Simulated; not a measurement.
# PtBi2BrO4, PBE: a self-consistent calculation at fixed positions

Program: an electronic-structure code (development build), plane waves with its own PAW datasets. The cell is a known structure type with other elements put in, then strained and with its atoms displaced. It was generated, and needn't be a real material.

## Input

Lengths are in Å, energies in eV and positions fractional. Keys for the starting density, mixing and convergence are left out.

```yaml
crystal:
  lattice:
    - [3.777526, -0.012055, 0.001652]
    - [-0.012055, 3.791322, -0.014826]
    - [0.003918, -0.035161, 8.941376]
  atoms:
    - { symbol: Pt, position: [0.010146, 0.976346, 0.013914] }
    - { symbol: Bi, position: [0.547816, 0.499903, 0.722169] }
    - { symbol: Bi, position: [0.46754, 0.480579, 0.271573] }
    - { symbol: Br, position: [0.897948, 0.99604, 0.482422] }
    - { symbol: O, position: [0.448676, 0.049269, 0.880574] }
    - { symbol: O, position: [0.021943, 0.481388, 0.864418] }
    - { symbol: O, position: [0.497698, 0.004629, 0.140287] }
    - { symbol: O, position: [0.955062, 0.560651, 0.153386] }
kpoints:
  mp_grid: { grid: [5, 5, 2], shift: [0.0, 0.5, 0.0] }
magnetization:
  spin_polarized: false
scf:
  occupations: { method: fermi_dirac }
  lower_state_search: "off"
hamiltonian:
  pseudopotentials: { kind: paw }
  xc: pbe
basis:
  ecutwfc: 420
```

## Result

- Free energy: -42362.9431 eV per cell, -5295.3679 eV per atom (its zero depends on the PAW datasets)
- Energy extrapolated to zero smearing: -42362.8747 eV per cell
- Valence electrons: 79
- k-points at the start of the run: 26
- Spin: not polarised

Electrons near each atom are the smooth valence density's integral over a sphere (radii in Å: Pt 1.40, Bi 1.40, Br 1.40, O 0.95). The spheres may overlap, only waves up to 11 Å⁻¹ are summed, and the values aren't ionic charges.

| Atom | Electrons |
|---|---|
| Pt 1 | 16.90 |
| Bi 2 | 12.69 |
| Bi 3 | 12.86 |
| Br 4 | 6.13 |
| O 5 | 5.58 |
| O 6 | 5.57 |
| O 7 | 5.65 |
| O 8 | 5.70 |

Long-wave Fourier components of the smooth valence density, as its integral over the cell times exp(-iG·r), in electrons:

| h k l | d, Å | Re | Im |
|---|---|---|---|
| 0 0 1 | 8.941 | 21.4 | -3.16 |
| 0 0 2 | 4.471 | -5.21 | -1.77 |
| 0 1 0 | 3.791 | -2.34 | 0.43 |
| 1 0 0 | 3.777 | -2.56 | 1.55 |
| 0 1 -1 | 3.500 | 10.0 | 3.28 |
| 1 0 1 | 3.481 | 9.64 | -4.67 |
| 0 1 1 | 3.481 | 13.7 | -0.66 |
| 1 0 -1 | 3.479 | 13.0 | -3.20 |
| 0 0 3 | 2.980 | 0.03 | -0.60 |
| 0 1 -2 | 2.903 | 24.9 | 3.15 |
| 1 0 2 | 2.887 | 28.4 | -0.46 |
| 1 0 -2 | 2.884 | 20.9 | 0.33 |
| 0 1 2 | 2.880 | 31.9 | 0.57 |
| 1 -1 0 | 2.684 | 10.1 | -6.25 |

This state isn't known to be the ground state.
